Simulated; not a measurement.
# MgCl2O2H4, r2SCAN: a self-consistent calculation at fixed positions

Program: an electronic-structure code (development build), plane waves with its own PAW datasets. The cell is strained, with displaced atoms. It was generated, and needn't be a real material.

## Input

Lengths are in Å, energies in eV and positions fractional. Keys for the starting density, mixing and convergence are left out.

```yaml
crystal:
  lattice:
    - [3.586787, 4.115008, -0.052122]
    - [3.639149, -4.160372, -0.060253]
    - [0.584443, -0.00675, -3.417048]
  atoms:
    - { symbol: Mg, position: [0.008497, 0.996772, 0.978146] }
    - { symbol: Cl, position: [0.237652, 0.241698, 0.425676] }
    - { symbol: Cl, position: [0.763673, 0.756461, 0.546316] }
    - { symbol: O, position: [0.235204, 0.762358, 0.005972] }
    - { symbol: O, position: [0.759067, 0.236175, 0.006817] }
    - { symbol: H, position: [0.410783, 0.796293, 0.995418] }
    - { symbol: H, position: [0.201072, 0.595676, 0.020785] }
    - { symbol: H, position: [0.584623, 0.196891, 0.021854] }
    - { symbol: H, position: [0.808818, 0.418357, 0.994877] }
kpoints:
  mp_grid: { grid: [4, 4, 5], shift: [0.0, 0.0, 0.0] }
magnetization:
  spin_polarized: false
scf:
  occupations: { method: fermi_dirac }
  lower_state_search: "off"
hamiltonian:
  pseudopotentials: { kind: paw }
  xc: r2scan
basis:
  ecutwfc: 500
```

## Result

- Free energy: -5301.5339 eV per cell, -589.0593 eV per atom (its zero depends on the PAW datasets)
- Energy extrapolated to zero smearing: -5301.5339 eV per cell
- Valence electrons: 40
- k-points at the start of the run: 42
- Spin: not polarised

Electrons near each atom are the smooth valence density's integral over a sphere (radii in Å: Mg 1.40, Cl 1.28, O 0.95, H 0.66). The spheres may overlap, only waves up to 11 Å⁻¹ are summed, and the values aren't ionic charges.

| Atom | Electrons |
|---|---|
| Mg 1 | 9.61 |
| Cl 2 | 6.33 |
| Cl 3 | 6.32 |
| O 4 | 6.16 |
| O 5 | 6.06 |
| H 6 | 1.09 |
| H 7 | 1.21 |
| H 8 | 1.11 |
| H 9 | 0.95 |

Long-wave Fourier components of the smooth valence density, as its integral over the cell times exp(-iG·r), in electrons:

| h k l | d, Å | Re | Im |
|---|---|---|---|
| 0 1 0 | 5.422 | 9.26 | 0.23 |
| 1 0 0 | 5.358 | 9.57 | -0.46 |
| 1 -1 0 | 4.137 | 5.50 | -0.83 |
| 1 1 0 | 3.552 | 9.55 | -0.04 |
| 0 0 1 | 3.408 | 11.3 | -0.16 |
| 0 1 1 | 3.089 | 4.17 | 0.89 |
| 1 0 1 | 3.073 | 4.01 | 0.29 |
| 1 1 1 | 2.721 | 21.2 | 1.01 |
| 0 1 -1 | 2.717 | 8.97 | -0.87 |
| 1 0 -1 | 2.711 | 8.59 | -1.48 |
| 0 2 0 | 2.711 | -8.12 | 0.06 |
| 2 0 0 | 2.679 | -7.88 | -0.93 |
| 1 -1 -1 | 2.632 | -8.21 | -1.38 |
| 1 -1 1 | 2.628 | -7.92 | 0.30 |

This state isn't known to be the ground state.
